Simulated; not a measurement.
# PbPr3, PBE: a self-consistent calculation at fixed positions

Program: an electronic-structure code (development build), plane waves with its own PAW datasets. The cell is strained, with displaced atoms. It was generated, and needn't be a real material.

## Input

Lengths are in Å, energies in eV and positions fractional. Keys for the starting density, mixing and convergence are left out.

```yaml
crystal:
  lattice:
    - [4.929519, 0.082513, -0.099438]
    - [0.082513, 4.853757, -0.072297]
    - [-0.099438, -0.072297, 4.979927]
  atoms:
    - { symbol: Pb, position: [0.91939, 0.005089, 0.03008] }
    - { symbol: Pr, position: [0.960089, 0.48157, 0.528566] }
    - { symbol: Pr, position: [0.55217, 0.993021, 0.519303] }
    - { symbol: Pr, position: [0.48568, 0.423954, 0.019374] }
kpoints:
  mp_grid: { grid: [4, 4, 4], shift: [0.5, 0.5, 0.0] }
magnetization:
  spin_polarized: false
scf:
  occupations: { method: fermi_dirac }
  lower_state_search: "off"
hamiltonian:
  pseudopotentials: { kind: paw }
  xc: pbe
basis:
  ecutwfc: 420
```

## Result

- Free energy: -32709.2223 eV per cell, -8177.3056 eV per atom (its zero depends on the PAW datasets)
- Energy extrapolated to zero smearing: -32708.6733 eV per cell
- Valence electrons: 53
- k-points at the start of the run: 32
- Spin: not polarised

Electrons near each atom are the smooth valence density's integral over a sphere (radii in Å: Pb 1.40, Pr 1.40). The spheres may overlap, only waves up to 11 Å⁻¹ are summed, and the values aren't ionic charges.

| Atom | Electrons |
|---|---|
| Pb 1 | 12.25 |
| Pr 2 | 10.55 |
| Pr 3 | 10.62 |
| Pr 4 | 10.57 |

Long-wave Fourier components of the smooth valence density, as its integral over the cell times exp(-iG·r), in electrons:

| h k l | d, Å | Re | Im |
|---|---|---|---|
| 0 0 1 | 4.975 | 1.58 | -0.40 |
| 1 0 0 | 4.925 | 0.52 | 9.82 |
| 0 1 0 | 4.850 | 2.75 | -5.25 |
| 1 0 -1 | 3.571 | 0.54 | -0.15 |
| 0 1 -1 | 3.523 | 2.84 | -1.62 |
| 1 1 0 | 3.514 | 0.68 | 7.17 |
| 1 0 1 | 3.433 | 0.91 | -0.55 |
| 0 1 1 | 3.425 | 2.20 | -4.08 |
| 1 -1 0 | 3.400 | 0.79 | 3.28 |
| 1 1 -1 | 2.938 | 19.9 | 9.89 |
| 1 -1 -1 | 2.817 | 19.7 | 3.58 |
| 1 1 1 | 2.807 | 20.7 | 3.07 |
| 1 -1 1 | 2.798 | 20.2 | -2.67 |
| 0 0 2 | 2.488 | 17.3 | -5.58 |

This state isn't known to be the ground state.
